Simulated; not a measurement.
# NaZn4As3, PBE: a self-consistent calculation at fixed positions

Program: an electronic-structure code (development build), plane waves with its own PAW datasets. The cell is disordered. It was generated, and needn't be a real material.

## Input

Lengths are in Å, energies in eV and positions fractional. Keys for the starting density, mixing and convergence are left out.

```yaml
crystal:
  lattice:
    - [5.878947, 0.241139, -0.392348]
    - [0.545863, 5.932642, -0.1693]
    - [0.409973, -0.026484, 4.754907]
  atoms:
    - { symbol: Na, position: [0.311103, 0.441205, 0.774546] }
    - { symbol: Zn, position: [0.651903, 0.631025, 0.410932] }
    - { symbol: Zn, position: [0.089255, 0.678754, 0.287485] }
    - { symbol: Zn, position: [0.13371, 0.10427, 0.143626] }
    - { symbol: Zn, position: [0.55911, 0.20792, 0.25673] }
    - { symbol: As, position: [0.324468, 0.951146, 0.623386] }
    - { symbol: As, position: [0.89467, 0.889877, 0.757183] }
    - { symbol: As, position: [0.81765, 0.341585, 0.827856] }
kpoints:
  mp_grid: { grid: [3, 3, 4], shift: [0.5, 0.5, 0.0] }
magnetization:
  spin_polarized: false
scf:
  occupations: { method: fermi_dirac }
  lower_state_search: "off"
hamiltonian:
  pseudopotentials: { kind: paw }
  xc: pbe
basis:
  ecutwfc: 420
```

## Result

- Free energy: -29329.6092 eV per cell, -3666.2011 eV per atom (its zero depends on the PAW datasets)
- Energy extrapolated to zero smearing: -29329.5498 eV per cell
- Valence electrons: 102
- k-points at the start of the run: 19
- Spin: not polarised

Electrons near each atom are the smooth valence density's integral over a sphere (radii in Å: Na 1.40, Zn 1.40, As 1.40). The spheres may overlap, only waves up to 11 Å⁻¹ are summed, and the values aren't ionic charges.

| Atom | Electrons |
|---|---|
| Na 1 | 8.38 |
| Zn 2 | 11.08 |
| Zn 3 | 11.10 |
| Zn 4 | 11.14 |
| Zn 5 | 11.03 |
| As 6 | 13.93 |
| As 7 | 13.88 |
| As 8 | 13.86 |

Long-wave Fourier components of the smooth valence density, as its integral over the cell times exp(-iG·r), in electrons:

| h k l | d, Å | Re | Im |
|---|---|---|---|
| 0 1 0 | 5.904 | 7.46 | -0.96 |
| 1 0 0 | 5.842 | 6.97 | -0.12 |
| 0 0 1 | 4.770 | -6.42 | 6.50 |
| 1 1 0 | 4.464 | 8.25 | -2.76 |
| 1 -1 0 | 3.899 | 2.06 | -20.8 |
| 0 1 -1 | 3.764 | -0.19 | -21.4 |
| 1 0 1 | 3.737 | 7.53 | 7.44 |
| 0 1 1 | 3.659 | -0.70 | -14.5 |
| 1 0 -1 | 3.654 | 17.9 | -4.09 |
| 1 1 -1 | 3.266 | 1.77 | -0.49 |
| 1 1 1 | 3.252 | 9.49 | 8.99 |
| 1 -1 1 | 3.071 | -9.78 | 8.36 |
| 1 -1 -1 | 2.969 | 12.5 | 4.58 |
| 0 2 0 | 2.952 | -0.16 | 1.98 |

This state isn't known to be the ground state.
